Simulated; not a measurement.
# Rh2Ti2, BLYP: a self-consistent calculation at fixed positions

Program: an electronic-structure code (development build), plane waves with its own PAW datasets. The cell matches entry 1539283 of the Crystallography Open Database, at 1.001 times its volume per atom.

## Input

Lengths are in Å, energies in eV and positions fractional. Keys for the starting density, mixing and convergence are left out.

```yaml
crystal:
  lattice:
    - [4.174817, 0.0, 0.0]
    - [0.0, 4.174817, 0.0]
    - [0.0, 0.0, 3.355461]
  atoms:
    - { symbol: Rh, position: [0.0, 0.0, 0.0] }
    - { symbol: Ti, position: [0.0, 0.5, 0.5] }
    - { symbol: Ti, position: [0.5, 0.0, 0.5] }
    - { symbol: Rh, position: [0.5, 0.5, 0.0] }
kpoints:
  mp_grid: { grid: [4, 4, 5], shift: [0.5, 0.5, 0.5] }
magnetization:
  spin_polarized: false
scf:
  occupations: { method: fermi_dirac }
  lower_state_search: "off"
hamiltonian:
  pseudopotentials: { kind: paw }
  xc: blyp
basis:
  ecutwfc: 420
```

## Result

- Free energy: -17849.0051 eV per cell, -4462.2513 eV per atom (its zero depends on the PAW datasets)
- Energy extrapolated to zero smearing: -17848.9105 eV per cell
- Valence electrons: 58
- k-points at the start of the run: 9
- Spin: not polarised

Electrons near each atom are the smooth valence density's integral over a sphere (radii in Å: Rh 1.40, Ti 1.40). The spheres may overlap, only waves up to 11 Å⁻¹ are summed, and the values aren't ionic charges.

| Atom | Electrons |
|---|---|
| Rh 1 | 16.48 |
| Ti 2 | 11.15 |
| Ti 3 | 11.15 |
| Rh 4 | 16.48 |

Long-wave Fourier components of the smooth valence density, as its integral over the cell times exp(-iG·r), in electrons:

| h k l | d, Å | Re | Im |
|---|---|---|---|
| 0 0 1 | 3.356 | 7.50 | 0.00 |
| 1 1 0 | 2.952 | 6.77 | 0.00 |
| 1 -1 0 | 2.952 | 6.77 | 0.00 |
| 1 1 1 | 2.216 | 26.3 | 0.00 |
| 1 1 -1 | 2.216 | 26.3 | 0.00 |
| 1 -1 1 | 2.216 | 26.3 | 0.00 |
| 1 -1 -1 | 2.216 | 26.3 | 0.00 |
| 0 2 0 | 2.087 | 24.4 | 0.00 |
| 2 0 0 | 2.087 | 24.4 | 0.00 |
| 0 2 1 | 1.772 | 2.60 | 0.00 |
| 0 2 -1 | 1.772 | 2.60 | 0.00 |
| 2 0 1 | 1.772 | 2.60 | 0.00 |
| 2 0 -1 | 1.772 | 2.60 | 0.00 |
| 0 0 2 | 1.678 | 17.0 | 0.00 |

This state isn't known to be the ground state.
